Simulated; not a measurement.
# BaIrGe3, PBE: a self-consistent calculation at fixed positions

Program: an electronic-structure code (development build), plane waves with its own PAW datasets. The cell is a known structure type with other elements put in, at an estimated volume. It was generated, and needn't be a real material.

## Input

Lengths are in Å, energies in eV and positions fractional. Keys for the starting density, mixing and convergence are left out.

```yaml
crystal:
  lattice:
    - [0.0, 4.495005, 0.0]
    - [4.495005, 0.0, 0.0]
    - [2.247502, 2.247502, -5.040136]
  atoms:
    - { symbol: Ba, position: [0.0, 0.0, 0.0] }
    - { symbol: Ir, position: [0.6479, 0.6479, 0.7042] }
    - { symbol: Ge, position: [0.4004, 0.4004, 0.1992] }
    - { symbol: Ge, position: [0.7537, 0.2537, 0.4926] }
    - { symbol: Ge, position: [0.2537, 0.7537, 0.4926] }
kpoints:
  mp_grid: { grid: [5, 5, 4], shift: [0.5, 0.5, 0.0] }
magnetization:
  spin_polarized: false
scf:
  occupations: { method: fermi_dirac }
  lower_state_search: "off"
hamiltonian:
  pseudopotentials: { kind: paw }
  xc: pbe
basis:
  ecutwfc: 420
```

## Result

- Free energy: -30772.3690 eV per cell, -6154.4738 eV per atom (its zero depends on the PAW datasets)
- Energy extrapolated to zero smearing: -30772.3342 eV per cell
- Valence electrons: 69
- k-points at the start of the run: 33
- Spin: not polarised

Electrons near each atom are the smooth valence density's integral over a sphere (radii in Å: Ba 1.40, Ir 1.40, Ge 1.40). The spheres may overlap, only waves up to 11 Å⁻¹ are summed, and the values aren't ionic charges.

| Atom | Electrons |
|---|---|
| Ba 1 | 7.41 |
| Ir 2 | 16.14 |
| Ge 3 | 13.09 |
| Ge 4 | 13.14 |
| Ge 5 | 13.14 |

Long-wave Fourier components of the smooth valence density, as its integral over the cell times exp(-iG·r), in electrons:

| h k l | d, Å | Re | Im |
|---|---|---|---|
| 0 0 1 | 5.040 | -17.6 | 0.87 |
| 0 1 0 | 4.105 | -11.3 | 3.62 |
| 1 0 0 | 4.105 | -11.3 | 3.62 |
| 0 1 1 | 4.105 | -11.3 | -3.62 |
| 1 0 1 | 4.105 | -11.3 | -3.62 |
| 1 -1 0 | 3.178 | 4.28 | 0.00 |
| 1 1 1 | 3.178 | 4.29 | 0.00 |
| 0 1 -1 | 2.691 | 13.8 | -5.59 |
| 1 0 -1 | 2.691 | 13.8 | -5.59 |
| 0 1 2 | 2.691 | 13.7 | 5.60 |
| 1 0 2 | 2.691 | 13.7 | 5.60 |
| 1 1 0 | 2.688 | 21.1 | -0.73 |
| 1 1 2 | 2.688 | 21.1 | 0.73 |
| 1 -1 1 | 2.688 | 21.1 | 0.73 |

This state isn't known to be the ground state.
